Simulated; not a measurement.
# Pb2Ni3S2, r2SCAN: a self-consistent calculation at fixed positions

Program: an electronic-structure code (development build), plane waves with its own PAW datasets. The cell matches entry 9000048 of the Crystallography Open Database, at 0.971 times its volume per atom.

## Input

Lengths are in Å, energies in eV and positions fractional. Keys for the starting density, mixing and convergence are left out.

```yaml
crystal:
  lattice:
    - [2.761012, -1.594068, -4.508708]
    - [0.0, 3.188146, -4.508708]
    - [2.761012, 1.594068, 4.508708]
  atoms:
    - { symbol: Pb, position: [0.0, 0.0, 0.0] }
    - { symbol: Pb, position: [0.5, 0.5, 0.5] }
    - { symbol: Ni, position: [0.5, 0.0, 0.5] }
    - { symbol: Ni, position: [0.0, 0.5, 0.5] }
    - { symbol: Ni, position: [0.0, 0.0, 0.5] }
    - { symbol: S, position: [0.285, 0.285, 0.855] }
    - { symbol: S, position: [0.715, 0.715, 0.145] }
kpoints:
  mp_grid: { grid: [4, 4, 4], shift: [0.0, 0.0, 0.0] }
magnetization:
  spin_polarized: false
scf:
  occupations: { method: fermi_dirac, width: 0.0282 }
  lower_state_search: "off"
hamiltonian:
  pseudopotentials: { kind: paw }
  xc: r2scan
basis:
  ecutwfc: 500
```

## Result

- Free energy: -43191.5152 eV per cell, -6170.2165 eV per atom (its zero depends on the PAW datasets)
- Energy extrapolated to zero smearing: -43191.5100 eV per cell
- Valence electrons: 94
- k-points at the start of the run: 13
- Spin: not polarised

Electrons near each atom are the smooth valence density's integral over a sphere (radii in Å: Pb 1.40, Ni 1.38, S 1.32). The spheres may overlap, only waves up to 11 Å⁻¹ are summed, and the values aren't ionic charges.

| Atom | Electrons |
|---|---|
| Pb 1 | 12.03 |
| Pb 2 | 12.06 |
| Ni 3 | 17.85 |
| Ni 4 | 17.85 |
| Ni 5 | 17.85 |
| S 6 | 5.45 |
| S 7 | 5.45 |

Long-wave Fourier components of the smooth valence density, as its integral over the cell times exp(-iG·r), in electrons:

| h k l | d, Å | Re | Im |
|---|---|---|---|
| 0 0 1 | 4.509 | -42.2 | 0.00 |
| 1 0 0 | 4.509 | 13.9 | 0.00 |
| 1 1 -1 | 4.509 | 13.9 | 0.00 |
| 0 1 0 | 4.509 | 13.9 | 0.00 |
| 1 0 -1 | 3.905 | -3.07 | 0.00 |
| 1 1 0 | 3.905 | -3.07 | 0.00 |
| 0 1 -1 | 3.905 | -3.07 | 0.00 |
| 0 1 1 | 2.761 | 3.38 | 0.00 |
| 1 0 1 | 2.761 | 3.38 | 0.00 |
| 1 1 -2 | 2.761 | 3.38 | 0.00 |
| 2 1 -1 | 2.761 | 4.96 | 0.00 |
| 1 -1 0 | 2.761 | 4.96 | 0.00 |
| 1 2 -1 | 2.761 | 4.96 | 0.00 |
| 1 1 1 | 2.355 | 8.99 | 0.00 |

This state isn't known to be the ground state.
